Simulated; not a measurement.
# Fe4O8H4, a composed functional: a self-consistent calculation at fixed positions

Program: an electronic-structure code (development build), plane waves with its own PAW datasets. The cell matches entry 2211652 of the Crystallography Open Database, at 0.981 times its volume per atom.

## Input

Lengths are in Å, energies in eV and positions fractional. Keys for the starting density, mixing and convergence are left out.

```yaml
crystal:
  lattice:
    - [4.56790023, 0.0, 0.0]
    - [0.0, 9.88607302, 0.0]
    - [0.0, 0.0, 2.99810985]
  atoms:
    - { symbol: Fe, position: [0.04893, 0.85366, 0.25] }
    - { symbol: Fe, position: [0.95107, 0.14634, 0.75] }
    - { symbol: Fe, position: [0.54893, 0.64634, 0.75] }
    - { symbol: Fe, position: [0.45107, 0.35366, 0.25] }
    - { symbol: O, position: [0.7057, 0.19914, 0.25] }
    - { symbol: O, position: [0.2943, 0.80086, 0.75] }
    - { symbol: O, position: [0.2057, 0.30086, 0.75] }
    - { symbol: O, position: [0.7943, 0.69914, 0.25] }
    - { symbol: O, position: [0.1987, 0.05298, 0.25] }
    - { symbol: O, position: [0.8013, 0.94702, 0.75] }
    - { symbol: O, position: [0.6987, 0.44702, 0.75] }
    - { symbol: O, position: [0.3013, 0.55298, 0.25] }
    - { symbol: H, position: [0.379, 0.082, 0.25] }
    - { symbol: H, position: [0.621, 0.918, 0.75] }
    - { symbol: H, position: [0.879, 0.418, 0.75] }
    - { symbol: H, position: [0.121, 0.582, 0.25] }
kpoints:
  mp_grid: { grid: [4, 2, 6], shift: [0.5, 0.5, 0.0] }
magnetization:
  spin_polarized: false
scf:
  occupations: { method: fermi_dirac }
  lower_state_search: "off"
hamiltonian:
  pseudopotentials: { kind: paw }
  xc: { exchange: r2scan, correlation: pbesol }
basis:
  ecutwfc: 500
```

## Result

- Free energy: -22579.9239 eV per cell, -1411.2452 eV per atom (its zero depends on the PAW datasets)
- Energy extrapolated to zero smearing: -22579.7515 eV per cell
- Valence electrons: 116
- k-points at the start of the run: 8
- Spin: not polarised

Electrons near each atom are the smooth valence density's integral over a sphere (radii in Å: Fe 1.40, O 0.95, H 0.66). The spheres may overlap, only waves up to 11 Å⁻¹ are summed, and the values aren't ionic charges.

| Atom | Electrons |
|---|---|
| Fe 1 | 16.11 |
| Fe 2 | 16.11 |
| Fe 3 | 16.11 |
| Fe 4 | 16.11 |
| O 5 | 5.69 |
| O 6 | 5.69 |
| O 7 | 5.69 |
| O 8 | 5.69 |
| O 9 | 5.99 |
| O 10 | 5.99 |
| O 11 | 5.99 |
| O 12 | 5.99 |
| H 13 | 1.35 |
| H 14 | 1.35 |
| H 15 | 1.35 |
| H 16 | 1.35 |

Long-wave Fourier components of the smooth valence density, as its integral over the cell times exp(-iG·r), in electrons:

| h k l | d, Å | Re | Im |
|---|---|---|---|
| 0 2 0 | 4.943 | -13.4 | 0.00 |
| 1 1 0 | 4.147 | 32.9 | 0.00 |
| 1 -1 0 | 4.147 | 32.9 | 0.00 |
| 1 2 0 | 3.355 | 12.2 | 0.00 |
| 1 -2 0 | 3.355 | -12.2 | 0.00 |
| 1 3 0 | 2.672 | -30.8 | 0.00 |
| 1 -3 0 | 2.672 | -30.8 | 0.00 |
| 0 2 1 | 2.563 | 18.7 | 0.00 |
| 0 2 -1 | 2.563 | -18.7 | 0.00 |
| 1 0 1 | 2.506 | -13.4 | 0.00 |
| 1 0 -1 | 2.506 | 13.4 | 0.00 |
| 0 4 0 | 2.471 | -27.1 | 0.00 |
| 1 1 1 | 2.430 | 32.9 | 0.00 |
| 1 1 -1 | 2.430 | -32.9 | 0.00 |

This state isn't known to be the ground state.
